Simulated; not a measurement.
# YbOs2Si2, a composed functional: a self-consistent calculation at fixed positions

Program: an electronic-structure code (development build), plane waves with its own PAW datasets. The cell is strained, with displaced atoms. It was generated, and needn't be a real material.

## Input

Lengths are in Å, energies in eV and positions fractional. Keys for the starting density, mixing and convergence are left out.

```yaml
crystal:
  lattice:
    - [0.033365, 4.133493, 0.00117]
    - [4.128036, 0.033365, 0.01336]
    - [2.065093, 2.082063, -4.719799]
  atoms:
    - { symbol: Yb, position: [0.001428, 0.011965, 0.011785] }
    - { symbol: Os, position: [0.748699, 0.243455, 0.501862] }
    - { symbol: Os, position: [0.255644, 0.731037, 0.507729] }
    - { symbol: Si, position: [0.373335, 0.373123, 0.260241] }
    - { symbol: Si, position: [0.619817, 0.646209, 0.754208] }
kpoints:
  mp_grid: { grid: [5, 5, 4], shift: [0.5, 0.5, 0.5] }
magnetization:
  spin_polarized: false
scf:
  occupations: { method: fermi_dirac, width: 0.0305 }
  lower_state_search: "off"
hamiltonian:
  pseudopotentials: { kind: paw }
  xc: { exchange: b88, correlation: pbe }
basis:
  ecutwfc: 420
```

## Result

- Free energy: -37955.2594 eV per cell, -7591.0519 eV per atom (its zero depends on the PAW datasets)
- Energy extrapolated to zero smearing: -37955.2516 eV per cell
- Valence electrons: 64
- k-points at the start of the run: 50
- Spin: not polarised

Electrons near each atom are the smooth valence density's integral over a sphere (radii in Å: Yb 1.40, Os 1.40, Si 1.40). The spheres may overlap, only waves up to 11 Å⁻¹ are summed, and the values aren't ionic charges.

| Atom | Electrons |
|---|---|
| Yb 1 | 22.11 |
| Os 2 | 15.24 |
| Os 3 | 15.23 |
| Si 4 | 4.29 |
| Si 5 | 4.25 |

Long-wave Fourier components of the smooth valence density, as its integral over the cell times exp(-iG·r), in electrons:

| h k l | d, Å | Re | Im |
|---|---|---|---|
| 0 0 1 | 4.727 | -5.31 | -0.73 |
| 0 1 0 | 3.792 | 15.2 | -1.33 |
| 1 0 0 | 3.788 | 15.4 | -0.22 |
| 1 0 1 | 3.786 | 16.9 | -1.52 |
| 0 1 1 | 3.774 | 16.1 | -2.45 |
| 1 1 1 | 2.945 | 0.24 | -3.44 |
| 1 -1 0 | 2.897 | 0.57 | 2.93 |
| 0 1 -1 | 2.513 | 16.3 | 0.05 |
| 1 0 -1 | 2.507 | 15.4 | 1.00 |
| 1 0 2 | 2.505 | 14.4 | -2.26 |
| 1 1 0 | 2.505 | 29.1 | -0.22 |
| 0 1 2 | 2.497 | 14.9 | -3.34 |
| 1 1 2 | 2.494 | 28.7 | -3.22 |
| 1 -1 1 | 2.475 | 28.5 | -1.92 |

This state isn't known to be the ground state.
